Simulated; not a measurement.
# F8Ag2Ba2, a composed functional: a self-consistent calculation at fixed positions

Program: an electronic-structure code (development build), plane waves with its own PAW datasets. The cell is a known structure type with other elements put in, at an estimated volume. It was generated, and needn't be a real material.

## Input

Lengths are in Å, energies in eV and positions fractional. Keys for the starting density, mixing and convergence are left out.

```yaml
crystal:
  lattice:
    - [-5.943835, 0.0, 0.0]
    - [0.0, 0.0, 4.319825]
    - [0.0, 7.576505, 2.159913]
  atoms:
    - { symbol: F, position: [0.9926, 0.0799, 0.8402] }
    - { symbol: F, position: [0.4926, 0.9201, 0.1598] }
    - { symbol: F, position: [0.2764, 0.669, 0.662] }
    - { symbol: F, position: [0.7764, 0.331, 0.338] }
    - { symbol: Ag, position: [0.99884, 0.58647, 0.82706] }
    - { symbol: Ag, position: [0.49884, 0.41353, 0.17294] }
    - { symbol: Ba, position: [0.54, 0.15076, 0.69848] }
    - { symbol: Ba, position: [0.04, 0.84924, 0.30152] }
    - { symbol: F, position: [0.801, 0.6989, 0.6022] }
    - { symbol: F, position: [0.301, 0.3011, 0.3978] }
    - { symbol: F, position: [0.1645, 0.4689, 0.0622] }
    - { symbol: F, position: [0.6645, 0.5311, 0.9378] }
kpoints:
  mp_grid: { grid: [3, 4, 3], shift: [0.5, 0.5, 0.0] }
magnetization:
  spin_polarized: false
scf:
  occupations: { method: gaussian, width: 0.0301 }
  lower_state_search: "off"
hamiltonian:
  pseudopotentials: { kind: paw }
  xc: { exchange: r2scan, correlation: pbe }
basis:
  ecutwfc: 500
```

## Result

- Free energy: -33621.7964 eV per cell, -2801.8164 eV per atom (its zero depends on the PAW datasets)
- Energy extrapolated to zero smearing: -33621.7907 eV per cell
- Valence electrons: 114
- k-points at the start of the run: 12
- Spin: not polarised

Electrons near each atom are the smooth valence density's integral over a sphere (radii in Å: F 0.96, Ag 1.40, Ba 1.40). The spheres may overlap, only waves up to 11 Å⁻¹ are summed, and the values aren't ionic charges.

| Atom | Electrons |
|---|---|
| F 1 | 6.72 |
| F 2 | 6.72 |
| F 3 | 6.76 |
| F 4 | 6.76 |
| Ag 5 | 18.23 |
| Ag 6 | 18.23 |
| Ba 7 | 7.30 |
| Ba 8 | 7.30 |
| F 9 | 6.76 |
| F 10 | 6.76 |
| F 11 | 6.75 |
| F 12 | 6.75 |

Long-wave Fourier components of the smooth valence density, as its integral over the cell times exp(-iG·r), in electrons:

| h k l | d, Å | Re | Im |
|---|---|---|---|
| 0 0 1 | 7.577 | 13.0 | 0.00 |
| 1 0 1 | 4.676 | -4.26 | 25.6 |
| 1 0 -1 | 4.676 | 4.26 | -25.6 |
| 0 1 0 | 4.154 | -30.8 | 0.00 |
| 0 1 1 | 4.154 | -30.8 | 0.00 |
| 0 0 2 | 3.788 | -22.6 | 0.00 |
| 1 1 1 | 3.405 | 0.53 | -15.7 |
| 1 -1 -1 | 3.405 | -0.53 | 15.7 |
| 1 1 0 | 3.405 | -0.53 | 15.7 |
| 1 -1 0 | 3.405 | 0.53 | -15.7 |
| 0 1 2 | 3.283 | 6.21 | 0.00 |
| 0 1 -1 | 3.283 | 6.21 | 0.00 |
| 1 0 2 | 3.195 | -6.16 | 30.6 |
| 1 0 -2 | 3.195 | 6.16 | -30.6 |

This state isn't known to be the ground state.
